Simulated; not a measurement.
# Mg8Th4, a composed functional: a self-consistent calculation at fixed positions

Program: an electronic-structure code (development build), plane waves with its own PAW datasets. The cell is a known structure type with other elements put in, at an estimated volume. It was generated, and needn't be a real material.

## Input

Lengths are in Å, energies in eV and positions fractional. Keys for the starting density, mixing and convergence are left out.

```yaml
crystal:
  lattice:
    - [6.578309, 0.0, 0.0]
    - [-3.289154, 5.696983, 0.0]
    - [0.0, 0.0, 10.658278]
  atoms:
    - { symbol: Mg, position: [0.8304, 0.6608, 0.25] }
    - { symbol: Mg, position: [0.1696, 0.8304, 0.75] }
    - { symbol: Mg, position: [0.3392, 0.1696, 0.25] }
    - { symbol: Mg, position: [0.1696, 0.3392, 0.75] }
    - { symbol: Mg, position: [0.8304, 0.1696, 0.25] }
    - { symbol: Mg, position: [0.6608, 0.8304, 0.75] }
    - { symbol: Th, position: [0.3333, 0.6667, 0.06146] }
    - { symbol: Th, position: [0.6666, 0.3333, 0.56146] }
    - { symbol: Th, position: [0.3333, 0.6667, 0.43854] }
    - { symbol: Th, position: [0.6667, 0.3334, 0.93854] }
    - { symbol: Mg, position: [0.0, 0.0, 0.0] }
    - { symbol: Mg, position: [0.0, 0.0, 0.5] }
kpoints:
  mp_grid: { grid: [3, 3, 2], shift: [0.0, 0.0, 0.0] }
magnetization:
  spin_polarized: false
scf:
  occupations: { method: gaussian, width: 0.0653 }
  lower_state_search: "off"
hamiltonian:
  pseudopotentials: { kind: paw }
  xc: { exchange: r2scan, correlation: pbe }
basis:
  ecutwfc: 500
```

## Result

- Free energy: -68377.8225 eV per cell, -5698.1519 eV per atom (its zero depends on the PAW datasets)
- Energy extrapolated to zero smearing: -68377.8188 eV per cell
- Valence electrons: 128
- k-points at the start of the run: 8
- Spin: not polarised

Electrons near each atom are the smooth valence density's integral over a sphere (radii in Å: Mg 1.40, Th 1.40). The spheres may overlap, only waves up to 11 Å⁻¹ are summed, and the values aren't ionic charges.

| Atom | Electrons |
|---|---|
| Mg 1 | 8.74 |
| Mg 2 | 8.74 |
| Mg 3 | 8.74 |
| Mg 4 | 8.74 |
| Mg 5 | 8.74 |
| Mg 6 | 8.74 |
| Th 7 | 8.32 |
| Th 8 | 8.32 |
| Th 9 | 8.32 |
| Th 10 | 8.32 |
| Mg 11 | 8.74 |
| Mg 12 | 8.74 |

Long-wave Fourier components of the smooth valence density, as its integral over the cell times exp(-iG·r), in electrons:

| h k l | d, Å | Re | Im |
|---|---|---|---|
| 1 0 0 | 5.697 | 8.61 | 0.00 |
| 0 1 0 | 5.697 | 8.61 | 0.00 |
| 1 -1 0 | 5.697 | 8.61 | -0.01 |
| 0 0 2 | 5.329 | -12.1 | 0.00 |
| 0 1 1 | 5.024 | -5.61 | 0.00 |
| 0 1 -1 | 5.024 | 5.60 | 0.00 |
| 1 0 1 | 5.024 | 5.61 | 0.00 |
| 1 0 -1 | 5.024 | -5.60 | 0.00 |
| 1 -1 1 | 5.024 | -5.60 | 0.00 |
| 1 -1 -1 | 5.024 | 5.60 | 0.00 |
| 0 1 2 | 3.892 | 0.93 | 0.00 |
| 0 1 -2 | 3.892 | 0.93 | 0.00 |
| 1 0 2 | 3.892 | 0.93 | 0.00 |
| 1 0 -2 | 3.892 | 0.93 | 0.00 |

This state isn't known to be the ground state.
